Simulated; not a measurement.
# Ca2Na2C3O9, PBE: a self-consistent calculation at fixed positions

Program: an electronic-structure code (development build), plane waves with its own PAW datasets. The cell is a slab in vacuum. It was generated, and needn't be a real material.

## Input

Lengths are in Å, energies in eV and positions fractional. Keys for the starting density, mixing and convergence are left out.

```yaml
crystal:
  lattice:
    - [4.853018, 0.0, 0.0]
    - [-0.246326, -6.74631, 0.0]
    - [0.0, 0.0, 20.28046349]
  atoms:
    - { symbol: Ca, position: [0.535754, 0.845717, 0.58800071] }
    - { symbol: Ca, position: [0.507903, 0.683463, 0.41434697] }
    - { symbol: Na, position: [0.043868, 0.500672, 0.63074615] }
    - { symbol: Na, position: [0.525247, 0.331678, 0.53404751] }
    - { symbol: C, position: [0.023235, 0.078509, 0.61906567] }
    - { symbol: C, position: [0.019601, 0.64868, 0.49191813] }
    - { symbol: O, position: [0.029297, 0.8764, 0.61169759] }
    - { symbol: O, position: [0.018104, 0.749206, 0.43390952] }
    - { symbol: O, position: [0.799309, 0.169812, 0.61244685] }
    - { symbol: O, position: [0.247127, 0.610081, 0.52140566] }
    - { symbol: O, position: [0.276886, 0.175652, 0.61349074] }
    - { symbol: O, position: [0.781204, 0.623353, 0.52001573] }
    - { symbol: C, position: [0.510715, 0.115354, 0.42000008] }
    - { symbol: O, position: [0.503874, 0.024172, 0.36925385] }
    - { symbol: O, position: [0.505091, 0.314479, 0.41238297] }
    - { symbol: O, position: [0.503368, 0.028166, 0.47550754] }
kpoints:
  mp_grid: { grid: [4, 3, 1], shift: [0.5, 0.5, 0.0] }
magnetization:
  spin_polarized: false
scf:
  occupations: { method: fermi_dirac }
hamiltonian:
  pseudopotentials: { kind: paw }
  xc: pbe
basis:
  ecutwfc: 420
efield:
  axis: 3
  dipole_correction: true
```

## Result

- Free energy: -12472.6179 eV per cell, -779.5386 eV per atom (its zero depends on the PAW datasets)
- Energy extrapolated to zero smearing: -12472.5715 eV per cell
- Valence electrons: 104
- k-points at the start of the run: 6
- Spin: not polarised

Electrons near each atom are the smooth valence density's integral over a sphere (radii in Å: Ca 1.40, Na 1.40, C 1.06, O 0.95). The spheres may overlap, only waves up to 11 Å⁻¹ are summed, and the values aren't ionic charges.

| Atom | Electrons |
|---|---|
| Ca 1 | 8.40 |
| Ca 2 | 8.37 |
| Na 3 | 8.22 |
| Na 4 | 8.47 |
| C 5 | 5.40 |
| C 6 | 5.67 |
| O 7 | 5.83 |
| O 8 | 5.82 |
| O 9 | 5.94 |
| O 10 | 5.96 |
| O 11 | 5.81 |
| O 12 | 5.97 |
| C 13 | 6.18 |
| O 14 | 6.05 |
| O 15 | 5.83 |
| O 16 | 5.98 |

Long-wave Fourier components of the smooth valence density, as its integral over the cell times exp(-iG·r), in electrons:

| h k l | d, Å | Re | Im |
|---|---|---|---|
| 0 0 1 | 20.280 | -87.8 | 11.3 |
| 0 0 2 | 10.140 | 47.8 | -15.6 |
| 0 0 3 | 6.760 | -4.29 | 10.5 |
| 0 1 0 | 6.746 | 2.96 | 6.22 |
| 0 1 1 | 6.401 | 3.27 | -7.50 |
| 0 1 -1 | 6.401 | -4.06 | -6.51 |
| 0 1 2 | 5.617 | -11.5 | 8.44 |
| 0 1 -2 | 5.617 | -0.06 | 8.62 |
| 0 0 4 | 5.070 | -23.6 | 0.10 |
| 1 0 0 | 4.850 | -15.9 | -0.96 |
| 0 1 3 | 4.775 | 17.6 | -7.68 |
| 0 1 -3 | 4.775 | 6.54 | -10.2 |
| 1 0 1 | 4.717 | 17.3 | 16.8 |
| 1 0 -1 | 4.717 | 13.7 | -16.3 |

This state isn't known to be the ground state.
